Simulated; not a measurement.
# Ti2Co2O6, PBE +U: a self-consistent calculation at fixed positions

Program: an electronic-structure code (development build), plane waves with its own PAW datasets. The cell is a known structure type with other elements put in, at an estimated volume. It was generated, and needn't be a real material.

## Input

Lengths are in Å, energies in eV and positions fractional. Keys for the starting density, mixing and convergence are left out.

```yaml
crystal:
  lattice:
    - [2.54196524, 4.40281083, 0.0]
    - [-2.54196524, 4.40281083, 0.0]
    - [0.0, -2.9352039, 4.68727292]
  atoms:
    - { symbol: Ti, position: [0.3565, 0.3565, 0.0695] }
    - { symbol: Ti, position: [0.6435, 0.6435, 0.9305] }
    - { symbol: Co, position: [0.14696, 0.14696, 0.44088] }
    - { symbol: Co, position: [0.85304, 0.85304, 0.55912] }
    - { symbol: O, position: [0.56343, 0.95053, 0.73437] }
    - { symbol: O, position: [0.22041, 0.56343, 0.73437] }
    - { symbol: O, position: [0.95053, 0.22041, 0.73437] }
    - { symbol: O, position: [0.43657, 0.04947, 0.26563] }
    - { symbol: O, position: [0.77959, 0.43657, 0.26563] }
    - { symbol: O, position: [0.04947, 0.77959, 0.26563] }
kpoints:
  mp_grid: { grid: [4, 4, 4], shift: [0.0, 0.0, 0.0] }
magnetization:
  spin_polarized: true
scf:
  occupations: { method: fermi_dirac }
hamiltonian:
  pseudopotentials: { kind: paw }
  xc: pbe
  hubbard:
    projectors: all-electron-ortho-atomic
    sites:
      - { species: Co, l: d, u: 4.75, j: 0.61 }
      - { species: Ti, l: d, u: 7.32, j: 0.91 }
basis:
  ecutwfc: 420
```

## Result

- Free energy: -18647.5991 eV per cell, -1864.7599 eV per atom (its zero depends on the PAW datasets)
- Energy extrapolated to zero smearing: -18647.5991 eV per cell
- Valence electrons: 94
- k-points at the start of the run: 36 (the crystal's symmetry wasn't imposed)
- Spin: collinear
- Total spin moment of the cell: about 0.0 μB

Electrons near each atom are the smooth valence density's integral over a sphere (radii in Å: Ti 1.40, Co 1.39, O 0.95). The spheres may overlap, only waves up to 11 Å⁻¹ are summed, and the values aren't ionic charges. The spin moments are the program's own, from other spheres that don't overlap.

| Atom | Electrons | Spin moment, μB |
|---|---|---|
| Ti 1 | 10.96 | 0.73 |
| Ti 2 | 10.96 | -0.72 |
| Co 3 | 17.42 | 0.01 |
| Co 4 | 17.42 | -0.01 |
| O 5 | 5.73 | -0.01 |
| O 6 | 5.74 | 0.03 |
| O 7 | 5.74 | -0.02 |
| O 8 | 5.74 | -0.02 |
| O 9 | 5.73 | 0.03 |
| O 10 | 5.74 | 0.00 |

Long-wave Fourier components of the smooth valence density, as its integral over the cell times exp(-iG·r), in electrons:

| h k l | d, Å | Re | Im |
|---|---|---|---|
| 0 0 1 | 4.687 | -13.6 | 0.00 |
| 0 1 0 | 4.202 | 8.45 | 0.03 |
| 1 0 0 | 4.202 | 8.47 | 0.00 |
| 1 1 -1 | 4.202 | 8.44 | 0.03 |
| 1 1 0 | 3.732 | -14.3 | -0.07 |
| 0 1 -1 | 3.732 | -14.3 | -0.02 |
| 1 0 -1 | 3.732 | -14.3 | -0.05 |
| 0 1 1 | 2.747 | -29.9 | 0.04 |
| 1 0 1 | 2.747 | -29.7 | 0.03 |
| 1 1 -2 | 2.747 | -29.9 | 0.07 |
| 1 -1 0 | 2.542 | 23.6 | 0.00 |
| 1 2 -1 | 2.542 | 23.7 | -0.01 |
| 2 1 -1 | 2.542 | 23.6 | -0.01 |
| 1 1 1 | 2.370 | -0.83 | -0.15 |

This state isn't known to be the ground state.
